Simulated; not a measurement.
# SmAg2In, r2SCAN: a self-consistent calculation at fixed positions

Program: an electronic-structure code (development build), plane waves with its own PAW datasets. The cell is a known structure type with other elements put in, at an estimated volume. It was generated, and needn't be a real material.

## Input

Lengths are in Å, energies in eV and positions fractional. Keys for the starting density, mixing and convergence are left out.

```yaml
crystal:
  lattice:
    - [0.0, 3.502103, 3.502103]
    - [3.502103, 0.0, 3.502103]
    - [3.502103, 3.502103, 0.0]
  atoms:
    - { symbol: Sm, position: [0.0, 0.0, 0.0] }
    - { symbol: Ag, position: [0.25, 0.25, 0.25] }
    - { symbol: Ag, position: [0.75, 0.75, 0.75] }
    - { symbol: In, position: [0.5, 0.5, 0.5] }
kpoints:
  mp_grid: { grid: [5, 5, 5], shift: [0.0, 0.0, 0.0] }
magnetization:
  spin_polarized: false
scf:
  occupations: { method: fermi_dirac }
  lower_state_search: standard
hamiltonian:
  pseudopotentials: { kind: paw }
  xc: r2scan
basis:
  ecutwfc: 500
```

## Result

- Free energy: -29074.2692 eV per cell, -7268.5673 eV per atom (its zero depends on the PAW datasets)
- Energy extrapolated to zero smearing: -29074.1645 eV per cell
- Valence electrons: 67
- k-points at the start of the run: 63 (the crystal's symmetry wasn't imposed)
- Spin: not polarised

Electrons near each atom are the smooth valence density's integral over a sphere (radii in Å: Sm 1.40, Ag 1.40, In 1.40). The spheres may overlap, only waves up to 11 Å⁻¹ are summed, and the values aren't ionic charges.

| Atom | Electrons |
|---|---|
| Sm 1 | 13.74 |
| Ag 2 | 18.14 |
| Ag 3 | 18.14 |
| In 4 | 11.48 |

Long-wave Fourier components of the smooth valence density, as its integral over the cell times exp(-iG·r), in electrons:

| h k l | d, Å | Re | Im |
|---|---|---|---|
| 0 0 1 | 4.044 | 1.56 | 0.00 |
| 0 1 0 | 4.044 | 1.56 | 0.00 |
| 1 0 0 | 4.044 | 1.56 | 0.00 |
| 1 1 1 | 4.044 | 1.56 | 0.00 |
| 0 1 1 | 3.502 | -9.48 | 0.00 |
| 1 0 1 | 3.502 | -9.48 | 0.00 |
| 1 1 0 | 3.502 | -9.48 | 0.00 |
| 0 1 -1 | 2.476 | 34.6 | 0.00 |
| 1 0 -1 | 2.476 | 34.6 | 0.00 |
| 1 1 2 | 2.476 | 34.6 | 0.00 |
| 1 2 1 | 2.476 | 34.6 | 0.00 |
| 1 -1 0 | 2.476 | 34.6 | 0.00 |
| 2 1 1 | 2.476 | 34.6 | 0.00 |
| 0 1 2 | 2.112 | 0.53 | 0.00 |

This state isn't known to be the ground state.
